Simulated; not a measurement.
# O8S2Cs2, a composed functional: a self-consistent calculation at fixed positions

Program: an electronic-structure code (development build), plane waves with its own PAW datasets. The cell is a known structure type with other elements put in, then strained and with its atoms displaced. It was generated, and needn't be a real material.

## Input

Lengths are in Å, energies in eV and positions fractional. Keys for the starting density, mixing and convergence are left out.

```yaml
crystal:
  lattice:
    - [-0.008955, 5.646177, -0.000803]
    - [5.642677, -0.008955, -0.006521]
    - [2.825264, 2.819645, -7.292441]
  atoms:
    - { symbol: O, position: [0.669695, 0.465337, 0.119386] }
    - { symbol: O, position: [0.197908, 0.466714, 0.61572] }
    - { symbol: O, position: [0.213888, 0.431052, 0.127707] }
    - { symbol: O, position: [0.210205, 0.911149, 0.609854] }
    - { symbol: O, position: [0.092286, 0.780389, 0.382178] }
    - { symbol: O, position: [0.585493, 0.828279, 0.857854] }
    - { symbol: O, position: [0.537167, 0.830397, 0.359459] }
    - { symbol: O, position: [0.557572, 0.334614, 0.879986] }
    - { symbol: S, position: [0.483179, 0.487139, 0.011832] }
    - { symbol: S, position: [0.266776, 0.770752, 0.487003] }
    - { symbol: Cs, position: [0.979716, 0.99023, 0.004976] }
    - { symbol: Cs, position: [0.761149, 0.250373, 0.524215] }
kpoints:
  mp_grid: { grid: [4, 4, 3], shift: [0.5, 0.0, 0.0] }
magnetization:
  spin_polarized: false
scf:
  occupations: { method: fermi_dirac }
  lower_state_search: "off"
hamiltonian:
  pseudopotentials: { kind: paw }
  xc: { exchange: rpbe, correlation: lda }
basis:
  ecutwfc: 420
```

## Result

- Free energy: -17943.8837 eV per cell, -1495.3236 eV per atom (its zero depends on the PAW datasets)
- Energy extrapolated to zero smearing: -17943.6610 eV per cell
- Valence electrons: 78
- k-points at the start of the run: 24
- Spin: not polarised

Electrons near each atom are the smooth valence density's integral over a sphere (radii in Å: O 0.95, S 1.32, Cs 1.40). The spheres may overlap, only waves up to 11 Å⁻¹ are summed, and the values aren't ionic charges.

| Atom | Electrons |
|---|---|
| O 1 | 5.72 |
| O 2 | 5.63 |
| O 3 | 5.89 |
| O 4 | 5.92 |
| O 5 | 5.82 |
| O 6 | 5.44 |
| O 7 | 5.86 |
| O 8 | 5.74 |
| S 9 | 8.22 |
| S 10 | 9.38 |
| Cs 11 | 6.73 |
| Cs 12 | 6.73 |

Long-wave Fourier components of the smooth valence density, as its integral over the cell times exp(-iG·r), in electrons:

| h k l | d, Å | Re | Im |
|---|---|---|---|
| 0 0 1 | 7.289 | -0.55 | -0.37 |
| 0 1 1 | 5.266 | -3.97 | -5.38 |
| 1 0 1 | 5.266 | -7.81 | 7.94 |
| 1 0 0 | 5.264 | -7.08 | -5.83 |
| 0 1 0 | 5.258 | -5.17 | 6.74 |
| 1 -1 0 | 3.998 | -1.87 | 1.14 |
| 1 1 1 | 3.985 | -1.77 | 2.60 |
| 0 1 2 | 3.686 | -11.8 | 10.9 |
| 1 0 2 | 3.684 | -7.42 | -11.4 |
| 1 0 -1 | 3.683 | -8.54 | 12.8 |
| 0 1 -1 | 3.678 | -11.9 | -12.7 |
| 0 0 2 | 3.644 | 14.5 | -1.56 |
| 1 -1 -1 | 3.507 | 19.5 | 0.57 |
| 1 -1 1 | 3.503 | 19.7 | -0.78 |

This state isn't known to be the ground state.
